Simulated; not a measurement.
# ThCl6Cs2, PBE: a self-consistent calculation at fixed positions

Program: an electronic-structure code (development build), plane waves with its own PAW datasets. The cell matches entry 2310668 of the Crystallography Open Database, at 0.988 times its volume per atom.

## Input

Lengths are in Å, energies in eV and positions fractional. Keys for the starting density, mixing and convergence are left out.

```yaml
crystal:
  lattice:
    - [7.584327, 0.0, 0.0]
    - [-3.792164, 6.568222, 0.0]
    - [0.0, 0.0, 6.014469]
  atoms:
    - { symbol: Th, position: [0.0, 0.0, 0.0] }
    - { symbol: Cl, position: [0.178, 0.822, 0.256] }
    - { symbol: Cl, position: [0.178, 0.356, 0.256] }
    - { symbol: Cl, position: [0.644, 0.822, 0.256] }
    - { symbol: Cl, position: [0.822, 0.178, 0.744] }
    - { symbol: Cl, position: [0.356, 0.178, 0.744] }
    - { symbol: Cl, position: [0.822, 0.644, 0.744] }
    - { symbol: Cs, position: [0.3333, 0.6667, 0.75] }
    - { symbol: Cs, position: [0.6667, 0.3333, 0.25] }
kpoints:
  mp_grid: { grid: [3, 3, 3], shift: [0.0, 0.0, 0.5] }
magnetization:
  spin_polarized: false
scf:
  occupations: { method: fermi_dirac }
  lower_state_search: "off"
hamiltonian:
  pseudopotentials: { kind: paw }
  xc: pbe
basis:
  ecutwfc: 420
```

## Result

- Free energy: -31071.3495 eV per cell, -3452.3722 eV per atom (its zero depends on the PAW datasets)
- Energy extrapolated to zero smearing: -31071.3495 eV per cell
- Valence electrons: 72
- k-points at the start of the run: 10
- Spin: not polarised

Electrons near each atom are the smooth valence density's integral over a sphere (radii in Å: Th 1.40, Cl 1.28, Cs 1.40). The spheres may overlap, only waves up to 11 Å⁻¹ are summed, and the values aren't ionic charges.

| Atom | Electrons |
|---|---|
| Th 1 | 8.39 |
| Cl 2 | 6.21 |
| Cl 3 | 6.21 |
| Cl 4 | 6.21 |
| Cl 5 | 6.21 |
| Cl 6 | 6.21 |
| Cl 7 | 6.21 |
| Cs 8 | 6.68 |
| Cs 9 | 6.68 |

Long-wave Fourier components of the smooth valence density, as its integral over the cell times exp(-iG·r), in electrons:

| h k l | d, Å | Re | Im |
|---|---|---|---|
| 0 1 0 | 6.568 | 5.24 | 0.00 |
| 1 0 0 | 6.568 | 5.24 | 0.00 |
| 1 -1 0 | 6.568 | 5.23 | 0.00 |
| 0 0 1 | 6.014 | 7.16 | 0.00 |
| 0 1 1 | 4.436 | 7.96 | 0.00 |
| 0 1 -1 | 4.436 | 5.00 | 0.00 |
| 1 0 1 | 4.436 | 5.00 | 0.00 |
| 1 0 -1 | 4.436 | 7.96 | 0.00 |
| 1 -1 1 | 4.436 | 7.96 | 0.00 |
| 1 -1 -1 | 4.436 | 5.00 | 0.00 |
| 1 1 0 | 3.792 | 5.39 | 0.00 |
| 1 -2 0 | 3.792 | 5.39 | 0.00 |
| 2 -1 0 | 3.792 | 5.39 | 0.00 |
| 0 2 0 | 3.284 | -10.8 | 0.00 |

This state isn't known to be the ground state.
